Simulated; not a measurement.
# HgBa2, PBE: a self-consistent calculation at fixed positions

Program: an electronic-structure code (development build), plane waves with its own PAW datasets. The cell is a known structure type with other elements put in, then strained and with its atoms displaced. It was generated, and needn't be a real material.

## Input

Lengths are in Å, energies in eV and positions fractional. Keys for the starting density, mixing and convergence are left out.

```yaml
crystal:
  lattice:
    - [-0.033067, 4.42118, -0.022442]
    - [4.384753, -0.033067, 0.002329]
    - [2.1717, 2.233982, -7.764011]
  atoms:
    - { symbol: Hg, position: [0.925549, 0.101126, 0.986048] }
    - { symbol: Ba, position: [0.415707, 0.457346, 0.260116] }
    - { symbol: Ba, position: [0.64366, 0.639325, 0.697627] }
kpoints:
  mp_grid: { grid: [4, 4, 3], shift: [0.0, 0.0, 0.0] }
magnetization:
  spin_polarized: false
scf:
  occupations: { method: fermi_dirac }
  lower_state_search: "off"
hamiltonian:
  pseudopotentials: { kind: paw }
  xc: pbe
basis:
  ecutwfc: 420
```

## Result

- Free energy: -25713.4125 eV per cell, -8571.1375 eV per atom (its zero depends on the PAW datasets)
- Energy extrapolated to zero smearing: -25713.3459 eV per cell
- Valence electrons: 40
- k-points at the start of the run: 26
- Spin: not polarised

Electrons near each atom are the smooth valence density's integral over a sphere (radii in Å: Hg 1.40, Ba 1.40). The spheres may overlap, only waves up to 11 Å⁻¹ are summed, and the values aren't ionic charges.

| Atom | Electrons |
|---|---|
| Hg 1 | 18.54 |
| Ba 2 | 7.33 |
| Ba 3 | 7.32 |

Long-wave Fourier components of the smooth valence density, as its integral over the cell times exp(-iG·r), in electrons:

| h k l | d, Å | Re | Im |
|---|---|---|---|
| 0 0 1 | 7.754 | 15.3 | 1.20 |
| 1 0 1 | 4.263 | 7.89 | 8.60 |
| 1 0 0 | 4.240 | 5.92 | 8.58 |
| 0 1 0 | 4.220 | 3.92 | -6.56 |
| 0 1 1 | 4.218 | 9.38 | -7.46 |
| 0 0 2 | 3.877 | 5.86 | 0.20 |
| 1 0 2 | 3.377 | 18.7 | 8.83 |
| 0 1 -1 | 3.345 | 15.2 | -11.3 |
| 1 0 -1 | 3.343 | 18.6 | 3.06 |
| 0 1 2 | 3.342 | 20.1 | -6.34 |
| 1 -1 0 | 3.137 | 13.1 | 12.4 |
| 1 1 1 | 3.090 | 18.8 | -3.25 |
| 1 -1 1 | 2.916 | 4.11 | 11.2 |
| 1 -1 -1 | 2.900 | 4.12 | 10.3 |

This state isn't known to be the ground state.
